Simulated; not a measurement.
# Be2S4Tl2, r2SCAN: a self-consistent calculation at fixed positions

Program: an electronic-structure code (development build), plane waves with its own PAW datasets. The cell is a known structure type with other elements put in, then strained and with its atoms displaced. It was generated, and needn't be a real material.

## Input

Lengths are in Å, energies in eV and positions fractional. Keys for the starting density, mixing and convergence are left out.

```yaml
crystal:
  lattice:
    - [1.557871, 2.807827, 0.030929]
    - [-1.592884, 2.828041, 0.029639]
    - [0.006803, 0.18443, 16.770908]
  atoms:
    - { symbol: Be, position: [0.309294, 0.30515, 0.255353] }
    - { symbol: Be, position: [0.61143, 0.67755, 0.75524] }
    - { symbol: S, position: [0.982641, 0.934773, 0.164565] }
    - { symbol: S, position: [0.996433, 0.137668, 0.666089] }
    - { symbol: S, position: [0.962241, 0.993509, 0.341738] }
    - { symbol: S, position: [0.995383, 0.060619, 0.836928] }
    - { symbol: Tl, position: [0.026767, 0.153754, 0.003146] }
    - { symbol: Tl, position: [0.92397, 0.102768, 0.490336] }
kpoints:
  mp_grid: { grid: [7, 6, 1], shift: [0.5, 0.5, 0.5] }
magnetization:
  spin_polarized: false
scf:
  occupations: { method: fermi_dirac, width: 0.0133 }
  lower_state_search: "off"
hamiltonian:
  pseudopotentials: { kind: paw }
  xc: r2scan
basis:
  ecutwfc: 500
```

## Result

- Free energy: -26727.0726 eV per cell, -3340.8841 eV per atom (its zero depends on the PAW datasets)
- Energy extrapolated to zero smearing: -26727.0704 eV per cell
- Valence electrons: 54
- k-points at the start of the run: 21
- Spin: not polarised

Electrons near each atom are the smooth valence density's integral over a sphere (radii in Å: Be 1.31, S 1.32, Tl 1.40). The spheres may overlap, only waves up to 11 Å⁻¹ are summed, and the values aren't ionic charges.

| Atom | Electrons |
|---|---|
| Be 1 | 1.75 |
| Be 2 | 2.04 |
| S 3 | 5.22 |
| S 4 | 5.21 |
| S 5 | 5.35 |
| S 6 | 5.30 |
| Tl 7 | 11.27 |
| Tl 8 | 11.31 |

Long-wave Fourier components of the smooth valence density, as its integral over the cell times exp(-iG·r), in electrons:

| h k l | d, Å | Re | Im |
|---|---|---|---|
| 0 0 1 | 16.768 | -0.08 | -0.89 |
| 0 0 2 | 8.384 | 10.2 | 1.46 |
| 0 0 3 | 5.589 | 0.10 | -3.09 |
| 0 0 4 | 4.192 | 10.7 | 1.70 |
| 0 0 5 | 3.354 | 0.61 | -2.77 |
| 1 1 0 | 2.817 | 16.7 | -7.87 |
| 0 0 6 | 2.795 | 20.8 | 0.84 |
| 1 1 1 | 2.788 | 0.76 | -4.67 |
| 1 1 -1 | 2.768 | -7.47 | -3.42 |
| 0 1 0 | 2.765 | 16.0 | -10.5 |
| 1 0 0 | 2.735 | 19.9 | 2.59 |
| 0 1 1 | 2.732 | 0.72 | -1.61 |
| 0 1 -1 | 2.724 | -3.20 | 0.49 |
| 1 0 1 | 2.704 | 0.74 | -4.49 |

This state isn't known to be the ground state.
